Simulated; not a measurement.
# Te2Ca2Sb2, PBE0: a self-consistent calculation at fixed positions

Program: an electronic-structure code (development build), plane waves with its own PAW datasets. The cell is a known structure type with other elements put in, at an estimated volume. It was generated, and needn't be a real material.

## Input

Lengths are in Å, energies in eV and positions fractional. Keys for the starting density, mixing and convergence are left out.

```yaml
crystal:
  lattice:
    - [2.461387, 4.263244, 0.0]
    - [-2.461387, 4.263244, 0.0]
    - [0.0, 0.0, 8.324682]
  atoms:
    - { symbol: Te, position: [0.3333, 0.3334, 0.25] }
    - { symbol: Te, position: [0.6666, 0.6667, 0.75] }
    - { symbol: Ca, position: [0.0, 0.0, 0.0] }
    - { symbol: Ca, position: [0.0, 0.0, 0.5] }
    - { symbol: Sb, position: [0.3333, 0.3334, 0.75] }
    - { symbol: Sb, position: [0.6666, 0.6667, 0.25] }
kpoints:
  mp_grid: { grid: [3, 3, 1], shift: [0, 0, 0] }
magnetization:
  spin_polarized: false
scf:
  occupations: { method: methfessel_paxton, width: 0.061 }
hamiltonian:
  pseudopotentials: { kind: paw }
  xc: pbe0
basis:
  ecutwfc: 420
```

## Result

The hybrid ran on the mesh above. Its free energy and density were then corrected to a 4×4×2 mesh, by adding the change that a PBE run showed between the two meshes.

- Free energy: -30580.1959 eV per cell, -5096.6993 eV per atom (its zero depends on the PAW datasets)
- Valence electrons: 82
- k-points at the start of the run: 4
- Spin: not polarised

Electrons near each atom are the smooth valence density's integral over a sphere (radii in Å: Te 1.40, Ca 1.40, Sb 1.40). The spheres may overlap, only waves up to 11 Å⁻¹ are summed, and the values aren't ionic charges.

| Atom | Electrons |
|---|---|
| Te 1 | 14.18 |
| Te 2 | 14.18 |
| Ca 3 | 8.30 |
| Ca 4 | 8.30 |
| Sb 5 | 13.19 |
| Sb 6 | 13.19 |

Long-wave Fourier components of the smooth valence density, as its integral over the cell times exp(-iG·r), in electrons:

| h k l | d, Å | Re | Im |
|---|---|---|---|
| 0 1 0 | 4.263 | -9.22 | 0.01 |
| 1 0 0 | 4.263 | -9.22 | -0.01 |
| 1 1 0 | 4.263 | -9.14 | 0.00 |
| 0 0 2 | 4.162 | -31.9 | 0.00 |
| 0 1 1 | 3.795 | -1.13 | 0.00 |
| 0 1 -1 | 3.795 | 1.13 | 0.00 |
| 1 0 1 | 3.795 | -1.13 | 0.00 |
| 1 0 -1 | 3.795 | 1.13 | 0.00 |
| 1 1 1 | 3.795 | 1.12 | 0.00 |
| 1 1 -1 | 3.795 | -1.12 | 0.00 |
| 0 1 2 | 2.978 | 29.0 | -0.01 |
| 0 1 -2 | 2.978 | 29.0 | -0.01 |
| 1 0 2 | 2.978 | 29.0 | 0.01 |
| 1 0 -2 | 2.978 | 29.0 | 0.01 |

This state isn't known to be the ground state.
